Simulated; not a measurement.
# Pt, PBE: a self-consistent calculation at fixed positions

Program: an electronic-structure code (development build), plane waves with its own PAW datasets. The system is an isolated atom, molecule or cluster in a periodic box.

## Input

Lengths are in Å, energies in eV and positions fractional. Keys for the starting density, mixing and convergence are left out.

```yaml
crystal:
  lattice:
    - [6.021508, 0.0, 0.0]
    - [0.0, 9.003225, 0.0]
    - [0.0, 0.0, 9.520066]
  atoms:
    - { symbol: Pt, position: [0.197509, 0.031611, 0.521113] }
kpoints:
  mp_grid: { grid: [1, 1, 1], shift: [0.0, 0.0, 0.0] }
magnetization:
  spin_polarized: false
scf:
  occupations: { method: fermi_dirac }
  lower_state_search: "off"
hamiltonian:
  pseudopotentials: { kind: paw }
  xc: pbe
basis:
  ecutwfc: 420
```

## Result

- Free energy: -12517.4789 eV per cell, -12517.4789 eV per atom (its zero depends on the PAW datasets)
- Energy extrapolated to zero smearing: -12517.2689 eV per cell
- Valence electrons: 18
- k-points at the start of the run: 1
- Spin: not polarised

Electrons near each atom are the smooth valence density's integral over a sphere (radii in Å: Pt 1.40). The spheres may overlap, only waves up to 11 Å⁻¹ are summed, and the values aren't ionic charges.

| Atom | Electrons |
|---|---|
| Pt 1 | 16.47 |

Long-wave Fourier components of the smooth valence density, as its integral over the cell times exp(-iG·r), in electrons:

| h k l | d, Å | Re | Im |
|---|---|---|---|
| 0 0 1 | 9.520 | -16.9 | 2.25 |
| 0 1 0 | 9.003 | 16.6 | -3.33 |
| 0 1 1 | 6.541 | -15.1 | 5.21 |
| 0 1 -1 | 6.541 | -16.0 | 1.06 |
| 1 0 0 | 6.021 | 5.07 | -14.8 |
| 1 0 1 | 5.089 | -2.91 | 14.6 |
| 1 0 -1 | 5.089 | -6.63 | 13.3 |
| 1 1 0 | 5.005 | 1.93 | -14.6 |
| 1 -1 0 | 5.005 | 7.44 | -12.8 |
| 0 0 2 | 4.760 | 14.0 | -3.81 |
| 0 2 0 | 4.502 | 13.1 | -5.49 |
| 1 1 1 | 4.430 | 0.02 | 14.1 |
| 1 1 -1 | 4.430 | -3.66 | 13.6 |
| 1 -1 1 | 4.430 | -5.42 | 13.0 |

This state isn't known to be the ground state.
